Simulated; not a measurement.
# CrF3, ωPBEh: a self-consistent calculation at fixed positions

Program: an electronic-structure code (development build), plane waves with its own PAW datasets. The cell is a known structure type with other elements put in, at an estimated volume. It was generated, and needn't be a real material.

## Input

Lengths are in Å, energies in eV and positions fractional. Keys for the starting density, mixing and convergence are left out.

```yaml
crystal:
  lattice:
    - [3.792135, 0.0, 0.0]
    - [0.0, 3.792135, 0.0]
    - [0.0, 0.0, 3.792135]
  atoms:
    - { symbol: Cr, position: [0.0, 0.0, 0.0], spin: 3.0 }
    - { symbol: F, position: [0.5, 0.0, 0.0], spin: 0.0 }
    - { symbol: F, position: [0.0, 0.5, 0.0], spin: 0.0 }
    - { symbol: F, position: [0.0, 0.0, 0.5], spin: 0.0 }
kpoints:
  mp_grid: { grid: [5, 5, 5], shift: [0, 0, 0] }
magnetization:
  spin_polarized: true
scf:
  occupations: { method: fermi_dirac }
hamiltonian:
  pseudopotentials: { kind: paw }
  xc: wpbeh
basis:
  ecutwfc: 420
```

## Result

- Free energy: -5806.5362 eV per cell, -1451.6341 eV per atom (its zero depends on the PAW datasets)
- Energy extrapolated to zero smearing: -5806.5362 eV per cell
- Valence electrons: 35
- k-points at the start of the run: 10
- Spin: collinear
- Total spin moment of the cell: about 3.0 μB

Electrons near each atom are the smooth valence density's integral over a sphere (radii in Å: Cr 1.40, F 0.96). The spheres may overlap, only waves up to 11 Å⁻¹ are summed, and the values aren't ionic charges. The spin moments are the program's own, from other spheres that don't overlap.

| Atom | Electrons | Spin moment, μB |
|---|---|---|
| Cr 1 | 14.24 | 2.40 |
| F 2 | 6.81 | 0.04 |
| F 3 | 6.81 | 0.04 |
| F 4 | 6.81 | 0.04 |

Long-wave Fourier components of the smooth valence density, as the integral over the cell of the density times exp(-iG·r), in electrons:

| h k l | d, Å | Re | Im |
|---|---|---|---|
| 0 0 1 | 3.792 | 16.3 | 0.00 |
| 0 1 0 | 3.792 | 16.3 | 0.00 |
| 1 0 0 | 3.792 | 16.3 | 0.00 |
| 0 1 1 | 2.681 | 3.32 | 0.00 |
| 0 1 -1 | 2.681 | 3.32 | 0.00 |
| 1 0 1 | 2.681 | 3.32 | 0.00 |
| 1 0 -1 | 2.681 | 3.32 | 0.00 |
| 1 1 0 | 2.681 | 3.32 | 0.00 |
| 1 -1 0 | 2.681 | 3.32 | 0.00 |
| 1 1 1 | 2.189 | -5.93 | 0.00 |
| 1 1 -1 | 2.189 | -5.93 | 0.00 |
| 1 -1 1 | 2.189 | -5.93 | 0.00 |
| 1 -1 -1 | 2.189 | -5.93 | 0.00 |
| 0 0 2 | 1.896 | 17.6 | 0.00 |

This state isn't known to be the ground state. A hybrid can settle in a wrong state on a partly filled d or f shell, so these values are doubtful.
